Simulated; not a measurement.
# Zn2Na2Sb2, PBE: a self-consistent calculation at fixed positions

Program: an electronic-structure code (development build), plane waves with its own PAW datasets. The cell is strained, with displaced atoms. It was generated, and needn't be a real material.

## Input

Lengths are in Å, energies in eV and positions fractional. Keys for the starting density, mixing and convergence are left out.

```yaml
crystal:
  lattice:
    - [4.422179, -0.04912, -0.07872]
    - [-0.04912, 4.465418, 0.036338]
    - [-0.132795, 0.0613, 7.440456]
  atoms:
    - { symbol: Zn, position: [0.768751, 0.245616, 0.510037] }
    - { symbol: Zn, position: [0.236484, 0.725455, 0.50438] }
    - { symbol: Na, position: [0.246805, 0.227856, 0.164176] }
    - { symbol: Na, position: [0.731933, 0.718079, 0.845179] }
    - { symbol: Sb, position: [0.22243, 0.21351, 0.743393] }
    - { symbol: Sb, position: [0.700612, 0.748147, 0.276077] }
kpoints:
  mp_grid: { grid: [4, 4, 3], shift: [0.5, 0.5, 0.0] }
magnetization:
  spin_polarized: false
scf:
  occupations: { method: fermi_dirac }
  lower_state_search: "off"
hamiltonian:
  pseudopotentials: { kind: paw }
  xc: pbe
basis:
  ecutwfc: 420
```

## Result

- Free energy: -22581.7473 eV per cell, -3763.6245 eV per atom (its zero depends on the PAW datasets)
- Energy extrapolated to zero smearing: -22581.7468 eV per cell
- Valence electrons: 72
- k-points at the start of the run: 24
- Spin: not polarised

Electrons near each atom are the smooth valence density's integral over a sphere (radii in Å: Zn 1.40, Na 1.40, Sb 1.40). The spheres may overlap, only waves up to 11 Å⁻¹ are summed, and the values aren't ionic charges.

| Atom | Electrons |
|---|---|
| Zn 1 | 11.15 |
| Zn 2 | 11.13 |
| Na 3 | 8.26 |
| Na 4 | 8.25 |
| Sb 5 | 13.19 |
| Sb 6 | 13.16 |

Long-wave Fourier components of the smooth valence density, as the integral over the cell of the density times exp(-iG·r), in electrons:

| h k l | d, Å | Re | Im |
|---|---|---|---|
| 0 0 1 | 7.436 | -16.1 | 0.93 |
| 0 1 0 | 4.464 | 0.79 | 0.11 |
| 1 0 0 | 4.419 | -0.24 | -0.46 |
| 1 0 -1 | 3.860 | -9.91 | -5.21 |
| 0 1 1 | 3.854 | 10.1 | -0.44 |
| 0 1 -1 | 3.801 | -8.31 | -1.35 |
| 1 0 1 | 3.741 | 5.95 | 3.45 |
| 0 0 2 | 3.718 | -7.81 | 1.17 |
| 1 -1 0 | 3.175 | 14.4 | 2.70 |
| 1 1 0 | 3.107 | -13.2 | -8.38 |
| 1 -1 -1 | 2.960 | 19.2 | -2.45 |
| 1 0 -2 | 2.896 | 17.4 | 3.24 |
| 1 -1 1 | 2.882 | 24.3 | -3.32 |
| 1 1 -1 | 2.881 | -22.8 | -3.57 |

This state isn't known to be the ground state.
